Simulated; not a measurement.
# Zn6As4, a composed functional: a self-consistent calculation at fixed positions

Program: an electronic-structure code (development build), plane waves with its own PAW datasets. The cell matches entry 1010125 of the Crystallography Open Database, at 0.982 times its volume per atom.

## Input

Lengths are in Å, energies in eV and positions fractional. Keys for the starting density, mixing and convergence are left out.

```yaml
crystal:
  lattice:
    - [5.77481, 0.0, 0.0]
    - [0.0, 5.77481, 0.0]
    - [0.0, 0.0, 5.77481]
  atoms:
    - { symbol: Zn, position: [0.0, 0.5, 0.5] }
    - { symbol: Zn, position: [0.0, 0.5, 0.0] }
    - { symbol: Zn, position: [0.5, 0.0, 0.5] }
    - { symbol: Zn, position: [0.0, 0.0, 0.5] }
    - { symbol: Zn, position: [0.5, 0.0, 0.0] }
    - { symbol: Zn, position: [0.5, 0.5, 0.0] }
    - { symbol: As, position: [0.25, 0.25, 0.25] }
    - { symbol: As, position: [0.25, 0.75, 0.75] }
    - { symbol: As, position: [0.75, 0.75, 0.25] }
    - { symbol: As, position: [0.75, 0.25, 0.75] }
kpoints:
  mp_grid: { grid: [2, 2, 2], shift: [0, 0, 0] }
magnetization:
  spin_polarized: false
scf:
  occupations: { method: fermi_dirac }
hamiltonian:
  pseudopotentials: { kind: paw }
  xc:
    exchange: pbe
    correlation: pbe
    exx: { coeff: 0.155, omega: 0.203 }
basis:
  ecutwfc: 420
```

## Result

The hybrid ran on the mesh above. Its free energy and density were then corrected to a 3×3×3 mesh, by adding the change that a PBE run showed between the two meshes.

- Free energy: -39340.7734 eV per cell, -3934.0773 eV per atom (its zero depends on the PAW datasets)
- Valence electrons: 132
- k-points at the start of the run: 4
- Spin: not polarised

Electrons near each atom are the smooth valence density's integral over a sphere (radii in Å: Zn 1.40, As 1.40). The spheres may overlap, only waves up to 11 Å⁻¹ are summed, and the values aren't ionic charges.

| Atom | Electrons |
|---|---|
| Zn 1 | 11.28 |
| Zn 2 | 11.28 |
| Zn 3 | 11.28 |
| Zn 4 | 11.28 |
| Zn 5 | 11.28 |
| Zn 6 | 11.28 |
| As 7 | 14.28 |
| As 8 | 14.28 |
| As 9 | 14.28 |
| As 10 | 14.28 |

Long-wave Fourier components of the smooth valence density, as its integral over the cell times exp(-iG·r), in electrons:

| h k l | d, Å | Re | Im |
|---|---|---|---|
| 0 1 1 | 4.083 | -19.1 | 0.00 |
| 0 1 -1 | 4.083 | -19.1 | 0.00 |
| 1 0 1 | 4.083 | -19.1 | 0.00 |
| 1 0 -1 | 4.083 | -19.1 | 0.00 |
| 1 1 0 | 4.083 | -19.1 | 0.00 |
| 1 -1 0 | 4.083 | -19.1 | 0.00 |
| 1 1 1 | 3.334 | 0.00 | 43.2 |
| 1 1 -1 | 3.334 | 0.00 | -43.2 |
| 1 -1 1 | 3.334 | 0.00 | -43.2 |
| 1 -1 -1 | 3.334 | 0.00 | 43.2 |
| 0 0 2 | 2.887 | 10.2 | 0.00 |
| 0 2 0 | 2.887 | 10.2 | 0.00 |
| 2 0 0 | 2.887 | 10.2 | 0.00 |
| 1 1 2 | 2.358 | -14.5 | 0.00 |

This state isn't known to be the ground state.
